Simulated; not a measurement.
# LaGa2, a composed functional: a self-consistent calculation at fixed positions

Program: an electronic-structure code (development build), plane waves with its own PAW datasets. The cell matches entry 8101139 of the Crystallography Open Database, at 0.968 times its volume per atom.

## Input

Lengths are in Å, energies in eV and positions fractional. Keys for the starting density, mixing and convergence are left out.

```yaml
crystal:
  lattice:
    - [4.26249858, 0.0, 0.0]
    - [-2.13124929, 3.69143535, 0.0]
    - [0.0, 0.0, 4.3771425]
  atoms:
    - { symbol: La, position: [0.0, 0.0, 0.0] }
    - { symbol: Ga, position: [0.6667, 0.3333, 0.5] }
    - { symbol: Ga, position: [0.3334, 0.6667, 0.5] }
kpoints:
  mp_grid: { grid: [5, 5, 4], shift: [0.0, 0.0, 0.0] }
magnetization:
  spin_polarized: false
scf:
  occupations: { method: fermi_dirac }
  lower_state_search: "off"
hamiltonian:
  pseudopotentials: { kind: paw }
  xc: { exchange: slater, correlation: pbe }
basis:
  ecutwfc: 420
```

## Result

- Free energy: -13358.9217 eV per cell, -4452.9739 eV per atom (its zero depends on the PAW datasets)
- Energy extrapolated to zero smearing: -13358.8997 eV per cell
- Valence electrons: 37
- k-points at the start of the run: 27
- Spin: not polarised

Electrons near each atom are the smooth valence density's integral over a sphere (radii in Å: La 1.40, Ga 1.40). The spheres may overlap, only waves up to 11 Å⁻¹ are summed, and the values aren't ionic charges.

| Atom | Electrons |
|---|---|
| La 1 | 8.12 |
| Ga 2 | 12.20 |
| Ga 3 | 12.20 |

Long-wave Fourier components of the smooth valence density, as its integral over the cell times exp(-iG·r), in electrons:

| h k l | d, Å | Re | Im |
|---|---|---|---|
| 0 0 1 | 4.377 | -14.9 | 0.00 |
| 0 1 0 | 3.691 | -4.72 | 0.00 |
| 1 0 0 | 3.691 | -4.72 | 0.00 |
| 1 -1 0 | 3.691 | -4.72 | 0.00 |
| 0 1 1 | 2.822 | 12.2 | 0.00 |
| 0 1 -1 | 2.822 | 12.2 | 0.00 |
| 1 0 1 | 2.822 | 12.3 | 0.00 |
| 1 0 -1 | 2.822 | 12.3 | 0.00 |
| 1 -1 1 | 2.822 | 12.3 | 0.00 |
| 1 -1 -1 | 2.822 | 12.3 | 0.00 |
| 0 0 2 | 2.189 | 16.7 | 0.00 |
| 1 1 0 | 2.131 | 16.2 | 0.00 |
| 1 -2 0 | 2.131 | 16.2 | 0.00 |
| 2 -1 0 | 2.131 | 16.2 | -0.01 |

This state isn't known to be the ground state.
